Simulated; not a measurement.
# Cl6W2, a composed functional: a self-consistent calculation at fixed positions

Program: an electronic-structure code (development build), plane waves with its own PAW datasets. The cell is a known structure type with other elements put in, at an estimated volume. It was generated, and needn't be a real material.

## Input

Lengths are in Å, energies in eV and positions fractional. Keys for the starting density, mixing and convergence are left out.

```yaml
crystal:
  lattice:
    - [3.154795, 5.464264, 0.0]
    - [-3.154795, 5.464264, 0.0]
    - [0.0, 0.0, 5.077248]
  atoms:
    - { symbol: Cl, position: [0.833, 0.833, 0.25] }
    - { symbol: Cl, position: [0.167, 0.666, 0.75] }
    - { symbol: Cl, position: [0.334, 0.833, 0.25] }
    - { symbol: Cl, position: [0.167, 0.167, 0.75] }
    - { symbol: Cl, position: [0.833, 0.334, 0.25] }
    - { symbol: Cl, position: [0.666, 0.167, 0.75] }
    - { symbol: W, position: [0.3333, 0.3334, 0.25] }
    - { symbol: W, position: [0.6666, 0.6667, 0.75] }
kpoints:
  mp_grid: { grid: [2, 2, 2], shift: [0, 0, 0] }
magnetization:
  spin_polarized: false
scf:
  occupations: { method: fermi_dirac }
hamiltonian:
  pseudopotentials: { kind: paw }
  xc: { exchange: pbesol, correlation: pbesol, exx: { coeff: 0.222 } }
basis:
  ecutwfc: 420
```

## Result

The hybrid ran on the mesh above. Its free energy and density were then corrected to a 4×4×4 mesh, by adding the change that a PBEsol run showed between the two meshes.

- Free energy: -26960.1675 eV per cell, -3370.0209 eV per atom (its zero depends on the PAW datasets)
- Valence electrons: 70
- k-points at the start of the run: 6
- Spin: not polarised

Electrons near each atom are the smooth valence density's integral over a sphere (radii in Å: Cl 1.28, W 1.40). The spheres may overlap, only waves up to 11 Å⁻¹ are summed, and the values aren't ionic charges.

| Atom | Electrons |
|---|---|
| Cl 1 | 6.07 |
| Cl 2 | 6.07 |
| Cl 3 | 6.07 |
| Cl 4 | 6.07 |
| Cl 5 | 6.07 |
| Cl 6 | 6.07 |
| W 7 | 11.49 |
| W 8 | 11.49 |

Long-wave Fourier components of the smooth valence density, as the integral over the cell of the density times exp(-iG·r), in electrons:

| h k l | d, Å | Re | Im |
|---|---|---|---|
| 0 1 0 | 5.464 | -5.33 | 0.00 |
| 1 0 0 | 5.464 | -5.33 | 0.00 |
| 1 1 0 | 5.464 | -5.32 | 0.00 |
| 0 1 1 | 3.720 | -7.29 | 0.00 |
| 0 1 -1 | 3.720 | 7.29 | 0.00 |
| 1 0 1 | 3.720 | -7.29 | 0.00 |
| 1 0 -1 | 3.720 | 7.29 | 0.00 |
| 1 1 1 | 3.720 | 7.30 | 0.00 |
| 1 1 -1 | 3.720 | -7.30 | 0.00 |
| 1 -1 0 | 3.155 | 7.57 | 0.01 |
| 1 2 0 | 3.155 | 7.57 | 0.00 |
| 2 1 0 | 3.155 | 7.57 | 0.00 |
| 0 2 0 | 2.732 | -15.3 | 0.00 |
| 2 0 0 | 2.732 | -15.3 | 0.00 |

This state isn't known to be the ground state.
